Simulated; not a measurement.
# K4Hg2O4, a composed functional: a self-consistent calculation at fixed positions

Program: an electronic-structure code (development build), plane waves with its own PAW datasets. The cell is disordered. It was generated, and needn't be a real material.

## Input

Lengths are in Å, energies in eV and positions fractional. Keys for the starting density, mixing and convergence are left out.

```yaml
crystal:
  lattice:
    - [5.3092, 0.507093, -2.006945]
    - [-1.067864, 6.734196, -0.115716]
    - [-0.088319, 0.176574, 5.953602]
  atoms:
    - { symbol: K, position: [0.031876, 0.453266, 0.387753] }
    - { symbol: K, position: [0.40314, 0.128348, 0.831617] }
    - { symbol: K, position: [0.686282, 0.565718, 0.739243] }
    - { symbol: K, position: [0.076164, 0.952493, 0.25541] }
    - { symbol: Hg, position: [0.553418, 0.76091, 0.130304] }
    - { symbol: Hg, position: [0.711862, 0.969839, 0.529714] }
    - { symbol: O, position: [0.167737, 0.630735, 0.992721] }
    - { symbol: O, position: [0.941048, 0.242571, 0.730013] }
    - { symbol: O, position: [0.599265, 0.259492, 0.370174] }
    - { symbol: O, position: [0.038269, 0.850862, 0.818868] }
kpoints:
  mp_grid: { grid: [4, 3, 3], shift: [0.5, 0.5, 0.5] }
magnetization:
  spin_polarized: false
scf:
  occupations: { method: fermi_dirac, width: 0.0419 }
  lower_state_search: "off"
hamiltonian:
  pseudopotentials: { kind: paw }
  xc:
    exchange: { pbe: { weight: 1.0, kappa: 0.644, mu: 0.2348 } }
    correlation: pbe
basis:
  ecutwfc: 420
```

## Result

- Free energy: -36082.4113 eV per cell, -3608.2411 eV per atom (its zero depends on the PAW datasets)
- Energy extrapolated to zero smearing: -36082.3910 eV per cell
- Valence electrons: 100
- k-points at the start of the run: 18
- Spin: not polarised

Electrons near each atom are the smooth valence density's integral over a sphere (radii in Å: K 1.40, Hg 1.40, O 0.95). The spheres may overlap, only waves up to 11 Å⁻¹ are summed, and the values aren't ionic charges.

| Atom | Electrons |
|---|---|
| K 1 | 7.85 |
| K 2 | 7.88 |
| K 3 | 7.92 |
| K 4 | 7.89 |
| Hg 5 | 18.71 |
| Hg 6 | 18.72 |
| O 7 | 5.41 |
| O 8 | 5.42 |
| O 9 | 5.41 |
| O 10 | 5.42 |

Long-wave Fourier components of the smooth valence density, as the integral over the cell of the density times exp(-iG·r), in electrons:

| h k l | d, Å | Re | Im |
|---|---|---|---|
| 0 1 0 | 6.810 | 16.6 | 16.2 |
| 0 0 1 | 5.550 | -4.33 | -0.92 |
| 1 0 0 | 5.303 | -6.49 | 19.1 |
| 1 0 -1 | 4.802 | -3.09 | -26.9 |
| 0 1 -1 | 4.312 | -19.8 | 15.6 |
| 0 1 1 | 4.293 | 1.18 | 17.6 |
| 1 -1 0 | 4.290 | -1.58 | 15.3 |
| 1 1 0 | 4.086 | -8.06 | 0.57 |
| 1 -1 -1 | 4.003 | -6.42 | -9.61 |
| 1 1 -1 | 3.850 | 8.43 | -16.0 |
| 0 2 0 | 3.405 | 0.48 | 3.68 |
| 1 0 1 | 3.285 | -8.43 | -11.4 |
| 1 -1 1 | 2.998 | 12.7 | -5.10 |
| 1 0 -2 | 2.935 | -17.3 | -8.18 |

This state isn't known to be the ground state.
